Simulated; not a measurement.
# Ge6Mo6, PBE: a self-consistent calculation at fixed positions

Program: an electronic-structure code (development build), plane waves with its own PAW datasets. The cell is a known structure type with other elements put in, at an estimated volume. It was generated, and needn't be a real material.

## Input

Lengths are in Å, energies in eV and positions fractional. Keys for the starting density, mixing and convergence are left out.

```yaml
crystal:
  lattice:
    - [0.0, 3.579607, 0.0]
    - [7.484301, -1.789803, 0.0]
    - [1.765274, 0.0, -8.883537]
  atoms:
    - { symbol: Ge, position: [0.06997, 0.13994, 0.90662] }
    - { symbol: Ge, position: [0.93003, 0.86006, 0.09338] }
    - { symbol: Ge, position: [0.62714, 0.25428, 0.57236] }
    - { symbol: Ge, position: [0.37286, 0.74572, 0.42764] }
    - { symbol: Ge, position: [0.74777, 0.49554, 0.7139] }
    - { symbol: Ge, position: [0.25223, 0.50446, 0.2861] }
    - { symbol: Mo, position: [0.65278, 0.30556, 0.31262] }
    - { symbol: Mo, position: [0.34722, 0.69444, 0.68738] }
    - { symbol: Mo, position: [0.65959, 0.31918, 0.95299] }
    - { symbol: Mo, position: [0.34041, 0.68082, 0.04701] }
    - { symbol: Mo, position: [0.03478, 0.06956, 0.66513] }
    - { symbol: Mo, position: [0.96522, 0.93044, 0.33487] }
kpoints:
  mp_grid: { grid: [5, 3, 2], shift: [0.5, 0.5, 0.5] }
magnetization:
  spin_polarized: false
scf:
  occupations: { method: fermi_dirac }
  lower_state_search: "off"
hamiltonian:
  pseudopotentials: { kind: paw }
  xc: pbe
basis:
  ecutwfc: 420
```

## Result

- Free energy: -55487.0270 eV per cell, -4623.9189 eV per atom (its zero depends on the PAW datasets)
- Energy extrapolated to zero smearing: -55486.7506 eV per cell
- Valence electrons: 168
- k-points at the start of the run: 15
- Spin: not polarised

Electrons near each atom are the smooth valence density's integral over a sphere (radii in Å: Ge 1.40, Mo 1.40). The spheres may overlap, only waves up to 11 Å⁻¹ are summed, and the values aren't ionic charges.

| Atom | Electrons |
|---|---|
| Ge 1 | 13.61 |
| Ge 2 | 13.61 |
| Ge 3 | 13.66 |
| Ge 4 | 13.66 |
| Ge 5 | 13.68 |
| Ge 6 | 13.68 |
| Mo 7 | 12.75 |
| Mo 8 | 12.75 |
| Mo 9 | 12.74 |
| Mo 10 | 12.74 |
| Mo 11 | 12.74 |
| Mo 12 | 12.74 |

Long-wave Fourier components of the smooth valence density, as its integral over the cell times exp(-iG·r), in electrons:

| h k l | d, Å | Re | Im |
|---|---|---|---|
| 0 0 1 | 8.883 | -6.07 | 0.00 |
| 0 1 0 | 7.341 | -6.57 | 0.00 |
| 0 1 1 | 6.293 | 19.0 | 0.00 |
| 0 1 -1 | 5.184 | -13.8 | 0.00 |
| 0 0 2 | 4.442 | -5.11 | 0.00 |
| 0 1 2 | 4.178 | 28.8 | 0.00 |
| 0 2 0 | 3.670 | -18.3 | 0.00 |
| 0 2 1 | 3.653 | 28.2 | 0.00 |
| 0 1 -2 | 3.509 | 1.57 | 0.00 |
| 1 0 0 | 3.478 | 1.67 | 0.00 |
| 1 -1 0 | 3.478 | 1.67 | 0.00 |
| 1 0 1 | 3.290 | 5.19 | 0.00 |
| 1 -1 -1 | 3.290 | 5.19 | 0.00 |
| 1 0 -1 | 3.189 | 24.5 | 0.00 |

This state isn't known to be the ground state.
